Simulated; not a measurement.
# BaCd2Bi2, r2SCAN: a self-consistent calculation at fixed positions

Program: an electronic-structure code (development build), plane waves with its own PAW datasets. The cell is a known structure type with other elements put in, then strained and with its atoms displaced. It was generated, and needn't be a real material.

## Input

Lengths are in Å, energies in eV and positions fractional. Keys for the starting density, mixing and convergence are left out.

```yaml
crystal:
  lattice:
    - [-0.059794, 5.098963, 0.091714]
    - [4.978877, -0.059794, -0.000337]
    - [2.459939, 2.411309, -5.943466]
  atoms:
    - { symbol: Ba, position: [0.015016, 0.010705, 0.003124] }
    - { symbol: Cd, position: [0.740981, 0.224153, 0.535032] }
    - { symbol: Cd, position: [0.251349, 0.746885, 0.497611] }
    - { symbol: Bi, position: [0.405778, 0.380732, 0.242858] }
    - { symbol: Bi, position: [0.549221, 0.648352, 0.802117] }
kpoints:
  mp_grid: { grid: [4, 4, 3], shift: [0.0, 0.0, 0.5] }
magnetization:
  spin_polarized: false
scf:
  occupations: { method: methfessel_paxton, width: 0.0115 }
  lower_state_search: "off"
hamiltonian:
  pseudopotentials: { kind: paw }
  xc: r2scan
basis:
  ecutwfc: 500
```

## Result

- Free energy: -47323.8020 eV per cell, -9464.7604 eV per atom (its zero depends on the PAW datasets)
- Energy extrapolated to zero smearing: -47323.8020 eV per cell
- Valence electrons: 80
- k-points at the start of the run: 26
- Spin: not polarised

Electrons near each atom are the smooth valence density's integral over a sphere (radii in Å: Ba 1.40, Cd 1.40, Bi 1.40). The spheres may overlap, only waves up to 11 Å⁻¹ are summed, and the values aren't ionic charges.

| Atom | Electrons |
|---|---|
| Ba 1 | 7.35 |
| Cd 2 | 18.75 |
| Cd 3 | 18.74 |
| Bi 4 | 13.05 |
| Bi 5 | 13.09 |

Long-wave Fourier components of the smooth valence density, as its integral over the cell times exp(-iG·r), in electrons:

| h k l | d, Å | Re | Im |
|---|---|---|---|
| 0 0 1 | 5.986 | -23.5 | 2.86 |
| 1 0 0 | 4.751 | -15.3 | -3.50 |
| 1 0 1 | 4.629 | -10.2 | -0.47 |
| 0 1 0 | 4.597 | -6.57 | 1.19 |
| 0 1 1 | 4.596 | -11.1 | 3.87 |
| 1 -1 0 | 3.604 | -8.42 | 5.91 |
| 1 1 1 | 3.519 | -6.98 | -2.84 |
| 1 0 -1 | 3.198 | 12.2 | 1.48 |
| 1 -1 -1 | 3.122 | 39.5 | 4.24 |
| 0 1 -1 | 3.115 | 8.56 | -0.65 |
| 0 1 2 | 3.113 | 4.47 | -1.97 |
| 1 0 2 | 3.088 | 20.0 | -3.05 |
| 1 1 0 | 3.068 | 34.9 | 2.76 |
| 1 -1 1 | 3.054 | 26.7 | -5.00 |

This state isn't known to be the ground state.
